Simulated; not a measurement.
# Cu2F4, r2SCAN: a self-consistent calculation at fixed positions

Program: an electronic-structure code (development build), plane waves with its own PAW datasets. The cell is a known structure type with other elements put in, at an estimated volume. It was generated, and needn't be a real material.

## Input

Lengths are in Å, energies in eV and positions fractional. Keys for the starting density, mixing and convergence are left out.

```yaml
crystal:
  lattice:
    - [4.69374716, 0.0, 0.0]
    - [0.0, 4.69374716, 0.0]
    - [0.0, 0.0, 3.08544256]
  atoms:
    - { symbol: Cu, position: [0.0, 0.0, 0.0], spin: 1.0 }
    - { symbol: Cu, position: [0.5, 0.5, 0.5], spin: 1.0 }
    - { symbol: F, position: [0.304, 0.304, 0.0] }
    - { symbol: F, position: [0.696, 0.696, 0.0] }
    - { symbol: F, position: [0.804, 0.196, 0.5] }
    - { symbol: F, position: [0.196, 0.804, 0.5] }
kpoints:
  mp_grid: { grid: [4, 4, 6], shift: [0.0, 0.0, 0.0] }
magnetization:
  spin_polarized: true
scf:
  occupations: { method: fermi_dirac }
hamiltonian:
  pseudopotentials: { kind: paw }
  xc: r2scan
basis:
  ecutwfc: 500
```

## Result

- Free energy: -16500.5759 eV per cell, -2750.0960 eV per atom (its zero depends on the PAW datasets)
- Energy extrapolated to zero smearing: -16500.5307 eV per cell
- Valence electrons: 66
- k-points at the start of the run: 24
- Spin: collinear
- Total spin moment of the cell: about 2.0 μB

Electrons near each atom are the smooth valence density's integral over a sphere (radii in Å: Cu 1.40, F 0.96). The spheres may overlap, only waves up to 11 Å⁻¹ are summed, and the values aren't ionic charges. The spin moments are the program's own, from other spheres that don't overlap.

| Atom | Electrons | Spin moment, μB |
|---|---|---|
| Cu 1 | 18.73 | 0.77 |
| Cu 2 | 18.73 | 0.77 |
| F 3 | 6.75 | 0.12 |
| F 4 | 6.75 | 0.12 |
| F 5 | 6.75 | 0.12 |
| F 6 | 6.75 | 0.12 |

Long-wave Fourier components of the smooth valence density, as its integral over the cell times exp(-iG·r), in electrons:

| h k l | d, Å | Re | Im |
|---|---|---|---|
| 1 1 0 | 3.319 | 32.4 | 0.00 |
| 1 -1 0 | 3.319 | 32.4 | 0.00 |
| 0 1 1 | 2.578 | 20.2 | 0.00 |
| 0 1 -1 | 2.578 | 20.2 | 0.00 |
| 1 0 1 | 2.578 | 20.2 | 0.00 |
| 1 0 -1 | 2.578 | 20.2 | 0.00 |
| 0 2 0 | 2.347 | 11.0 | 0.00 |
| 2 0 0 | 2.347 | 11.0 | 0.00 |
| 1 1 1 | 2.260 | -16.0 | 0.00 |
| 1 1 -1 | 2.260 | -16.0 | 0.00 |
| 1 -1 1 | 2.260 | 16.0 | 0.00 |
| 1 -1 -1 | 2.260 | 16.0 | 0.00 |
| 1 2 0 | 2.099 | 9.95 | 0.00 |
| 1 -2 0 | 2.099 | -9.95 | 0.00 |

This state isn't known to be the ground state.
